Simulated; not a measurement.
# Ca6B2F2, PBE: a self-consistent calculation at fixed positions

Program: an electronic-structure code (development build), plane waves with its own PAW datasets. The cell is a known structure type with other elements put in, then strained and with its atoms displaced. It was generated, and needn't be a real material.

## Input

Lengths are in Å, energies in eV and positions fractional. Keys for the starting density, mixing and convergence are left out.

```yaml
crystal:
  lattice:
    - [0.133687, 6.48647, -0.036094]
    - [6.203523, 0.133687, 0.022217]
    - [3.152896, 3.335602, -4.653075]
  atoms:
    - { symbol: Ca, position: [0.258066, 0.254211, 0.506991] }
    - { symbol: Ca, position: [0.785034, 0.817716, 0.436879] }
    - { symbol: Ca, position: [0.251476, 0.288923, 0.942868] }
    - { symbol: Ca, position: [0.237715, 0.721387, 0.067899] }
    - { symbol: Ca, position: [0.737276, 0.727475, 0.045329] }
    - { symbol: Ca, position: [0.753184, 0.257804, 0.997571] }
    - { symbol: B, position: [0.27727, 0.7668, 0.501337] }
    - { symbol: B, position: [0.728418, 0.253205, 0.503248] }
    - { symbol: F, position: [0.008396, 0.967272, 0.984143] }
    - { symbol: F, position: [0.533024, 0.540721, 0.951624] }
kpoints:
  mp_grid: { grid: [4, 4, 4], shift: [0.0, 0.0, 0.0] }
magnetization:
  spin_polarized: false
scf:
  occupations: { method: fermi_dirac, width: 0.0402 }
  lower_state_search: "off"
hamiltonian:
  pseudopotentials: { kind: paw }
  xc: pbe
basis:
  ecutwfc: 420
```

## Result

- Free energy: -12828.5339 eV per cell, -1282.8534 eV per atom (its zero depends on the PAW datasets)
- Energy extrapolated to zero smearing: -12828.5312 eV per cell
- Valence electrons: 80
- k-points at the start of the run: 36
- Spin: not polarised

Electrons near each atom are the smooth valence density's integral over a sphere (radii in Å: Ca 1.40, B 1.15, F 0.96). The spheres may overlap, only waves up to 11 Å⁻¹ are summed, and the values aren't ionic charges.

| Atom | Electrons |
|---|---|
| Ca 1 | 8.62 |
| Ca 2 | 8.67 |
| Ca 3 | 8.60 |
| Ca 4 | 8.72 |
| Ca 5 | 8.72 |
| Ca 6 | 8.65 |
| B 7 | 2.22 |
| B 8 | 2.22 |
| F 9 | 6.83 |
| F 10 | 6.78 |

Long-wave Fourier components of the smooth valence density, as its integral over the cell times exp(-iG·r), in electrons:

| h k l | d, Å | Re | Im |
|---|---|---|---|
| 1 0 1 | 5.345 | 4.59 | 0.53 |
| 1 0 0 | 5.288 | 0.73 | 0.83 |
| 0 1 0 | 5.174 | -1.50 | 2.28 |
| 0 1 1 | 5.140 | 3.51 | 1.35 |
| 0 0 1 | 4.646 | 21.2 | -2.49 |
| 1 1 1 | 4.578 | 21.8 | -3.68 |
| 1 -1 0 | 4.389 | 21.5 | 1.60 |
| 1 1 2 | 3.265 | 1.88 | -1.66 |
| 1 1 0 | 3.256 | 2.84 | 3.40 |
| 2 0 1 | 3.241 | 2.58 | -1.40 |
| 1 -1 1 | 3.211 | 2.24 | 2.17 |
| 1 -1 -1 | 3.170 | 1.84 | -3.55 |
| 0 2 1 | 3.100 | 0.68 | -0.22 |
| 1 0 2 | 2.807 | -1.49 | 0.08 |

This state isn't known to be the ground state.
